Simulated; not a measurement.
# F6PdCu, PBE: a self-consistent calculation at fixed positions

Program: an electronic-structure code (development build), plane waves with its own PAW datasets. The cell is a known structure type with other elements put in, at an estimated volume. It was generated, and needn't be a real material.

## Input

Lengths are in Å, energies in eV and positions fractional. Keys for the starting density, mixing and convergence are left out.

```yaml
crystal:
  lattice:
    - [2.44479129, 4.23449745, 0.0]
    - [-2.44479129, 4.23449745, 0.0]
    - [0.0, -2.82299797, 4.50763236]
  atoms:
    - { symbol: F, position: [0.244, 0.624, 0.775] }
    - { symbol: F, position: [0.907, 0.244, 0.775] }
    - { symbol: F, position: [0.624, 0.907, 0.775] }
    - { symbol: F, position: [0.756, 0.376, 0.225] }
    - { symbol: F, position: [0.093, 0.756, 0.225] }
    - { symbol: F, position: [0.376, 0.093, 0.225] }
    - { symbol: Pd, position: [0.0, 0.0, 0.0], spin: 1, spin_axis: [-0.84587, -0.53312, -0.01687] }
    - { symbol: Cu, position: [0.5, 0.5, 0.5], spin: 1, spin_axis: [0.81898, -0.1723, -0.54735] }
kpoints:
  mp_grid: { grid: [5, 5, 4], shift: [0.0, 0.0, 0.0] }
magnetization:
  noncollinear: true
  spin_orbit: false
scf:
  occupations: { method: fermi_dirac }
hamiltonian:
  pseudopotentials: { kind: paw }
  xc: pbe
basis:
  ecutwfc: 420
```

## Result

- Free energy: -18441.4842 eV per cell, -2305.1855 eV per atom (its zero depends on the PAW datasets)
- Energy extrapolated to zero smearing: -18441.4154 eV per cell
- Valence electrons: 79
- k-points at the start of the run: 51
- Spin: spinor wavefunctions
- Total spin moment of the cell: about (0.8, -0.2, -0.6) μB

Electrons near each atom are the smooth valence density's integral over a sphere (radii in Å: F 0.96, Pd 1.40, Cu 1.40). The spheres may overlap, only waves up to 11 Å⁻¹ are summed, and the values aren't ionic charges. The spin moments are the program's own, under a smooth weight round each atom that overlaps its neighbours', so an atom can show some of a neighbour's spin and they needn't add up to the total.

| Atom | Electrons | Spin moment (x, y, z), μB |
|---|---|---|
| F 1 | 6.76 | 0.05, -0.01, -0.04 |
| F 2 | 6.76 | 0.05, -0.01, -0.04 |
| F 3 | 6.76 | 0.05, -0.01, -0.04 |
| F 4 | 6.76 | 0.05, -0.01, -0.04 |
| F 5 | 6.76 | 0.05, -0.01, -0.04 |
| F 6 | 6.76 | 0.05, -0.01, -0.04 |
| Pd 7 | 19.13 | 0.06, -0.02, -0.04 |
| Cu 8 | 18.48 | 0.52, -0.16, -0.39 |

Long-wave Fourier components of the smooth valence density, as the integral over the cell of the density times exp(-iG·r), in electrons:

| h k l | d, Å | Re | Im |
|---|---|---|---|
| 0 0 1 | 4.508 | 3.73 | 0.00 |
| 0 1 0 | 4.041 | -0.44 | 0.00 |
| 1 0 0 | 4.041 | -0.44 | 0.00 |
| 1 1 -1 | 4.041 | -0.44 | 0.00 |
| 0 1 -1 | 3.589 | 31.2 | 0.00 |
| 1 0 -1 | 3.589 | 31.2 | 0.00 |
| 1 1 0 | 3.589 | 31.2 | 0.00 |
| 1 1 -2 | 2.642 | 21.4 | 0.00 |
| 0 1 1 | 2.642 | 21.4 | 0.00 |
| 1 0 1 | 2.642 | 21.4 | 0.00 |
| 1 2 -1 | 2.445 | 8.63 | 0.00 |
| 2 1 -1 | 2.445 | 8.63 | 0.00 |
| 1 -1 0 | 2.445 | 8.63 | 0.00 |
| 0 1 -2 | 2.279 | -4.44 | 0.00 |

This state isn't known to be the ground state.
